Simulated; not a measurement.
# SmBPd3, a composed functional: a self-consistent calculation at fixed positions

Program: an electronic-structure code (development build), plane waves with its own PAW datasets. The cell matches entry 1511297 of the Crystallography Open Database, at 1.000 times its volume per atom.

## Input

Lengths are in Å, energies in eV and positions fractional. Keys for the starting density, mixing and convergence are left out.

```yaml
crystal:
  lattice:
    - [4.15527293, 0.0, 0.0]
    - [0.0, 4.15527293, 0.0]
    - [0.0, 0.0, 4.15527293]
  atoms:
    - { symbol: Sm, position: [0.0, 0.0, 0.0] }
    - { symbol: B, position: [0.5, 0.5, 0.5] }
    - { symbol: Pd, position: [0.0, 0.5, 0.5] }
    - { symbol: Pd, position: [0.5, 0.0, 0.5] }
    - { symbol: Pd, position: [0.5, 0.5, 0.0] }
kpoints:
  mp_grid: { grid: [4, 4, 4], shift: [0.0, 0.0, 0.0] }
magnetization:
  spin_polarized: false
scf:
  occupations: { method: fermi_dirac }
  lower_state_search: "off"
hamiltonian:
  pseudopotentials: { kind: paw }
  xc: { exchange: rpbe, correlation: lda }
basis:
  ecutwfc: 420
```

## Result

- Free energy: -29580.6921 eV per cell, -5916.1384 eV per atom (its zero depends on the PAW datasets)
- Energy extrapolated to zero smearing: -29580.4606 eV per cell
- Valence electrons: 73
- k-points at the start of the run: 10
- Spin: not polarised

Electrons near each atom are the smooth valence density's integral over a sphere (radii in Å: Sm 1.40, B 1.15, Pd 1.40). The spheres may overlap, only waves up to 11 Å⁻¹ are summed, and the values aren't ionic charges.

| Atom | Electrons |
|---|---|
| Sm 1 | 13.91 |
| B 2 | 3.44 |
| Pd 3 | 17.72 |
| Pd 4 | 17.72 |
| Pd 5 | 17.72 |

Long-wave Fourier components of the smooth valence density, as its integral over the cell times exp(-iG·r), in electrons:

| h k l | d, Å | Re | Im |
|---|---|---|---|
| 0 0 1 | 4.155 | -4.98 | 0.00 |
| 0 1 0 | 4.155 | -4.98 | 0.00 |
| 1 0 0 | 4.155 | -4.98 | 0.00 |
| 0 1 1 | 2.938 | -1.63 | 0.00 |
| 0 1 -1 | 2.938 | -1.63 | 0.00 |
| 1 0 1 | 2.938 | -1.63 | 0.00 |
| 1 0 -1 | 2.938 | -1.63 | 0.00 |
| 1 1 0 | 2.938 | -1.63 | 0.00 |
| 1 -1 0 | 2.938 | -1.63 | 0.00 |
| 1 1 1 | 2.399 | 34.1 | 0.00 |
| 1 1 -1 | 2.399 | 34.1 | 0.00 |
| 1 -1 1 | 2.399 | 34.1 | 0.00 |
| 1 -1 -1 | 2.399 | 34.1 | 0.00 |
| 0 0 2 | 2.078 | 29.6 | 0.00 |

A later search on this cell and these settings reached a state 3.0 meV per atom lower, so the state above isn't the ground state.
